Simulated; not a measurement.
# Mg2Mo2N4, PBE: a self-consistent calculation at fixed positions

Program: an electronic-structure code (development build), plane waves with its own PAW datasets. The cell is strained, with displaced atoms. It was generated, and needn't be a real material.

## Input

Lengths are in Å, energies in eV and positions fractional. Keys for the starting density, mixing and convergence are left out.

```yaml
crystal:
  lattice:
    - [2.894477, -0.000121, -0.059005]
    - [-1.447338, 2.510163, 0.010213]
    - [-0.213865, -0.080731, 10.575528]
  atoms:
    - { symbol: Mg, position: [0.026007, 0.995216, 0.994858] }
    - { symbol: Mg, position: [0.983646, 0.975753, 0.485124] }
    - { symbol: Mo, position: [0.275381, 0.706726, 0.752363] }
    - { symbol: Mo, position: [0.6609, 0.345015, 0.238134] }
    - { symbol: "N", position: [0.364993, 0.681672, 0.144592] }
    - { symbol: "N", position: [0.703651, 0.312171, 0.64147] }
    - { symbol: "N", position: [0.344544, 0.627452, 0.343221] }
    - { symbol: "N", position: [0.659239, 0.292463, 0.850124] }
kpoints:
  mp_grid: { grid: [7, 7, 2], shift: [0.5, 0.5, 0.0] }
magnetization:
  spin_polarized: false
scf:
  occupations: { method: fermi_dirac }
  lower_state_search: "off"
hamiltonian:
  pseudopotentials: { kind: paw }
  xc: pbe
basis:
  ecutwfc: 420
```

## Result

- Free energy: -15296.7674 eV per cell, -1912.0959 eV per atom (its zero depends on the PAW datasets)
- Energy extrapolated to zero smearing: -15296.7568 eV per cell
- Valence electrons: 68
- k-points at the start of the run: 50
- Spin: not polarised

Electrons near each atom are the smooth valence density's integral over a sphere (radii in Å: Mg 1.40, Mo 1.40, N 1.02). The spheres may overlap, only waves up to 11 Å⁻¹ are summed, and the values aren't ionic charges.

| Atom | Electrons |
|---|---|
| Mg 1 | 9.42 |
| Mg 2 | 9.34 |
| Mo 3 | 14.20 |
| Mo 4 | 14.19 |
| N 5 | 5.33 |
| N 6 | 5.17 |
| N 7 | 5.22 |
| N 8 | 5.34 |

Long-wave Fourier components of the smooth valence density, as the integral over the cell of the density times exp(-iG·r), in electrons:

| h k l | d, Å | Re | Im |
|---|---|---|---|
| 0 0 1 | 10.568 | 1.31 | -0.71 |
| 0 0 2 | 5.284 | -10.4 | 0.48 |
| 0 0 3 | 3.523 | -2.05 | -0.90 |
| 0 0 4 | 2.642 | 15.6 | 3.54 |
| 0 1 0 | 2.510 | 2.62 | 1.24 |
| 1 -1 0 | 2.507 | -1.28 | -3.13 |
| 1 0 0 | 2.506 | 2.60 | -0.58 |
| 1 0 -1 | 2.462 | -4.50 | -4.58 |
| 1 -1 -1 | 2.454 | 0.12 | 3.95 |
| 0 1 -1 | 2.450 | 3.19 | -3.11 |
| 0 1 1 | 2.434 | -2.30 | 1.96 |
| 1 -1 1 | 2.424 | -1.11 | -6.60 |
| 1 0 1 | 2.415 | 2.49 | 1.03 |
| 1 0 -2 | 2.303 | 16.3 | -1.11 |

This state isn't known to be the ground state.
